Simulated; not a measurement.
# Te, PBE: a self-consistent calculation at fixed positions

Program: an electronic-structure code (development build), plane waves with its own PAW datasets. The system is an isolated atom, molecule or cluster in a periodic box.

## Input

Lengths are in Å, energies in eV and positions fractional. Keys for the starting density, mixing and convergence are left out.

```yaml
crystal:
  lattice:
    - [6.540021, 0.0, 0.0]
    - [0.0, 7.788144, 0.0]
    - [0.0, 0.0, 6.023768]
  atoms:
    - { symbol: Te, position: [0.948534, 0.889643, 0.16873] }
kpoints:
  mp_grid: { grid: [1, 1, 1], shift: [0.0, 0.0, 0.0] }
magnetization:
  spin_polarized: false
scf:
  occupations: { method: fermi_dirac }
  lower_state_search: "off"
hamiltonian:
  pseudopotentials: { kind: paw }
  xc: pbe
basis:
  ecutwfc: 420
```

## Result

- Free energy: -6977.0541 eV per cell, -6977.0541 eV per atom (its zero depends on the PAW datasets)
- Energy extrapolated to zero smearing: -6976.8638 eV per cell
- Valence electrons: 16
- k-points at the start of the run: 1
- Spin: not polarised

Electrons near each atom are the smooth valence density's integral over a sphere (radii in Å: Te 1.40). The spheres may overlap, only waves up to 11 Å⁻¹ are summed, and the values aren't ionic charges.

| Atom | Electrons |
|---|---|
| Te 1 | 13.83 |

Long-wave Fourier components of the smooth valence density, as its integral over the cell times exp(-iG·r), in electrons:

| h k l | d, Å | Re | Im |
|---|---|---|---|
| 0 1 0 | 7.788 | 11.1 | 9.26 |
| 1 0 0 | 6.540 | 13.2 | 4.44 |
| 0 0 1 | 6.024 | 6.69 | -11.9 |
| 1 1 0 | 5.008 | 6.73 | 10.9 |
| 1 -1 0 | 5.008 | 11.9 | -4.62 |
| 0 1 1 | 4.765 | 11.7 | -4.50 |
| 0 1 -1 | 4.765 | -2.28 | 12.3 |
| 1 0 1 | 4.431 | 8.99 | -8.16 |
| 1 0 -1 | 4.431 | 2.26 | 11.9 |
| 0 2 0 | 3.894 | 2.06 | 11.1 |
| 1 1 1 | 3.851 | 11.2 | -0.49 |
| 1 1 -1 | 3.851 | -5.44 | 9.82 |
| 1 -1 1 | 3.851 | 1.57 | -11.1 |
| 1 -1 -1 | 3.851 | 8.66 | 7.15 |

This state isn't known to be the ground state.
